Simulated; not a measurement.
# Eu8Ge3Zn, PBEsol: a self-consistent calculation at fixed positions

Program: an electronic-structure code (development build), plane waves with its own PAW datasets. The cell is a crystal's, with a point defect. It was generated, and needn't be a real material.

## Input

Lengths are in Å, energies in eV and positions fractional. Keys for the starting density, mixing and convergence are left out.

```yaml
crystal:
  lattice:
    - [7.989753, 0.022644, 0.064599]
    - [0.01461, 5.235509, -0.084019]
    - [0.077298, -0.155825, 9.609118]
  atoms:
    - { symbol: Eu, position: [0.025174, 0.257678, 0.683838] }
    - { symbol: Eu, position: [0.475526, 0.809668, 0.201987] }
    - { symbol: Eu, position: [0.529578, 0.229692, 0.806927] }
    - { symbol: Eu, position: [0.983681, 0.768622, 0.33196] }
    - { symbol: Ge, position: [0.239488, 0.255947, 0.405334] }
    - { symbol: Zn, position: [0.258694, 0.719638, 0.887269] }
    - { symbol: Ge, position: [0.72062, 0.302715, 0.093071] }
    - { symbol: Ge, position: [0.768997, 0.683419, 0.56117] }
    - { symbol: Eu, position: [0.154006, 0.277878, 0.095976] }
    - { symbol: Eu, position: [0.361318, 0.712017, 0.549405] }
    - { symbol: Eu, position: [0.62436, 0.205136, 0.392289] }
    - { symbol: Eu, position: [0.854018, 0.716083, 0.945087] }
kpoints:
  mp_grid: { grid: [3, 4, 2], shift: [0.0, 0.0, 0.0] }
magnetization:
  spin_polarized: false
scf:
  occupations: { method: fermi_dirac }
  lower_state_search: "off"
hamiltonian:
  pseudopotentials: { kind: paw }
  xc: pbesol
basis:
  ecutwfc: 420
```

## Result

- Free energy: -85307.4888 eV per cell, -7108.9574 eV per atom (its zero depends on the PAW datasets)
- Energy extrapolated to zero smearing: -85304.0268 eV per cell
- Valence electrons: 190
- k-points at the start of the run: 14
- Spin: not polarised

Electrons near each atom are the smooth valence density's integral over a sphere (radii in Å: Eu 1.40, Ge 1.40, Zn 1.40). The spheres may overlap, only waves up to 11 Å⁻¹ are summed, and the values aren't ionic charges.

| Atom | Electrons |
|---|---|
| Eu 1 | 14.65 |
| Eu 2 | 14.73 |
| Eu 3 | 14.65 |
| Eu 4 | 14.71 |
| Ge 5 | 12.87 |
| Zn 6 | 11.02 |
| Ge 7 | 12.82 |
| Ge 8 | 12.77 |
| Eu 9 | 14.69 |
| Eu 10 | 14.74 |
| Eu 11 | 14.80 |
| Eu 12 | 14.73 |

Long-wave Fourier components of the smooth valence density, as its integral over the cell times exp(-iG·r), in electrons:

| h k l | d, Å | Re | Im |
|---|---|---|---|
| 0 0 1 | 9.604 | -7.07 | -10.8 |
| 1 0 0 | 7.989 | -3.20 | -0.18 |
| 1 0 1 | 6.192 | 5.43 | 8.81 |
| 1 0 -1 | 6.093 | 5.22 | 1.15 |
| 0 1 0 | 5.233 | -8.54 | -3.06 |
| 0 0 2 | 4.802 | 11.4 | 6.04 |
| 0 1 -1 | 4.659 | -2.62 | 3.64 |
| 0 1 1 | 4.534 | -2.89 | -13.2 |
| 1 1 0 | 4.390 | -11.3 | 2.03 |
| 1 -1 0 | 4.366 | -5.80 | -5.69 |
| 1 0 2 | 4.146 | 9.17 | 1.37 |
| 1 0 -2 | 4.087 | 0.60 | 9.46 |
| 1 -1 1 | 4.029 | -10.5 | -4.64 |
| 1 1 -1 | 4.020 | 0.83 | -5.34 |

This state isn't known to be the ground state.
